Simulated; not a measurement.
# Hf2Pd, a composed functional: a self-consistent calculation at fixed positions

Program: an electronic-structure code (development build), plane waves with its own PAW datasets. The cell is a known structure type with other elements put in, at an estimated volume. It was generated, and needn't be a real material.

## Input

Lengths are in Å, energies in eV and positions fractional. Keys for the starting density, mixing and convergence are left out.

```yaml
crystal:
  lattice:
    - [0.0, 3.112088, 0.0]
    - [3.112088, 0.0, 0.0]
    - [1.556044, 1.556044, -5.589458]
  atoms:
    - { symbol: Hf, position: [0.34, 0.34, 0.32] }
    - { symbol: Hf, position: [0.66, 0.66, 0.68] }
    - { symbol: Pd, position: [0.0, 0.0, 0.0] }
kpoints:
  mp_grid: { grid: [6, 6, 3], shift: [0.0, 0.0, 0.0] }
magnetization:
  spin_polarized: false
scf:
  occupations: { method: fermi_dirac }
  lower_state_search: "off"
hamiltonian:
  pseudopotentials: { kind: paw }
  xc:
    exchange: { pbe: { weight: 1.0, kappa: 0.926, mu: 0.1595 } }
    correlation: pbesol
basis:
  ecutwfc: 420
```

## Result

- Free energy: -38242.7853 eV per cell, -12747.5951 eV per atom (its zero depends on the PAW datasets)
- Energy extrapolated to zero smearing: -38242.7483 eV per cell
- Valence electrons: 70
- k-points at the start of the run: 34
- Spin: not polarised

Electrons near each atom are the smooth valence density's integral over a sphere (radii in Å: Hf 1.40, Pd 1.40). The spheres may overlap, only waves up to 11 Å⁻¹ are summed, and the values aren't ionic charges.

| Atom | Electrons |
|---|---|
| Hf 1 | 24.17 |
| Hf 2 | 24.17 |
| Pd 3 | 17.51 |

Long-wave Fourier components of the smooth valence density, as its integral over the cell times exp(-iG·r), in electrons:

| h k l | d, Å | Re | Im |
|---|---|---|---|
| 0 0 1 | 5.590 | -3.73 | 0.00 |
| 0 1 0 | 2.998 | -6.97 | 0.00 |
| 0 1 1 | 2.998 | -6.97 | 0.00 |
| 1 0 0 | 2.998 | -6.97 | 0.00 |
| 1 0 1 | 2.998 | -6.97 | 0.00 |
| 0 0 2 | 2.795 | -10.0 | 0.00 |
| 0 1 2 | 2.389 | 38.2 | 0.00 |
| 0 1 -1 | 2.389 | 38.2 | 0.00 |
| 1 0 2 | 2.389 | 38.2 | 0.00 |
| 1 0 -1 | 2.389 | 38.2 | 0.00 |
| 1 1 1 | 2.201 | 35.3 | 0.00 |
| 1 -1 0 | 2.201 | 35.3 | 0.00 |
| 1 1 0 | 2.048 | -2.94 | 0.00 |
| 1 1 2 | 2.048 | -2.94 | 0.00 |

This state isn't known to be the ground state.
